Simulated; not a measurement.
# Li, PBE: a self-consistent calculation at fixed positions

Program: an electronic-structure code (development build), plane waves with its own PAW datasets. The cell is a known structure type with other elements put in, then strained and with its atoms displaced. It was generated, and needn't be a real material.

## Input

Lengths are in Å, energies in eV and positions fractional. Keys for the starting density, mixing and convergence are left out.

```yaml
crystal:
  lattice:
    - [-0.017853, 1.814944, 1.837337]
    - [1.827145, -0.036945, 1.856428]
    - [1.816631, 1.823522, -0.026431]
  atoms:
    - { symbol: Li, position: [0.985048, 0.01412, 0.994846] }
kpoints:
  mp_grid: { grid: [8, 8, 8], shift: [0.5, 0.0, 0.0] }
magnetization:
  spin_polarized: false
scf:
  occupations: { method: fermi_dirac }
  lower_state_search: "off"
hamiltonian:
  pseudopotentials: { kind: paw }
  xc: pbe
basis:
  ecutwfc: 420
```

## Result

- Free energy: -204.4480 eV per cell, -204.4480 eV per atom (its zero depends on the PAW datasets)
- Energy extrapolated to zero smearing: -204.4421 eV per cell
- Valence electrons: 3
- k-points at the start of the run: 256
- Spin: not polarised

Electrons near each atom are the smooth valence density's integral over a sphere (radii in Å: Li 1.40). The spheres may overlap, only waves up to 11 Å⁻¹ are summed, and the values aren't ionic charges.

| Atom | Electrons |
|---|---|
| Li 1 | 2.87 |

Long-wave Fourier components of the smooth valence density, as its integral over the cell times exp(-iG·r), in electrons:

| h k l | d, Å | Re | Im |
|---|---|---|---|
| 0 1 0 | 2.153 | 1.52 | -0.14 |
| 0 0 1 | 2.137 | 1.52 | 0.05 |
| 1 0 0 | 2.124 | 1.52 | 0.14 |
| 1 1 1 | 2.096 | 1.51 | 0.06 |
| 1 1 0 | 1.860 | 1.44 | 0.01 |
| 1 0 1 | 1.837 | 1.41 | 0.18 |
| 0 1 1 | 1.831 | 1.42 | -0.08 |
| 0 1 -1 | 1.323 | 1.08 | -0.13 |
| 1 0 -1 | 1.307 | 1.07 | 0.07 |
| 1 -1 0 | 1.307 | 1.06 | 0.20 |
| 1 2 1 | 1.302 | 1.07 | -0.05 |
| 2 1 1 | 1.291 | 1.05 | 0.14 |
| 1 1 2 | 1.287 | 1.05 | 0.07 |
| 1 2 0 | 1.127 | 0.87 | -0.07 |

This state isn't known to be the ground state.
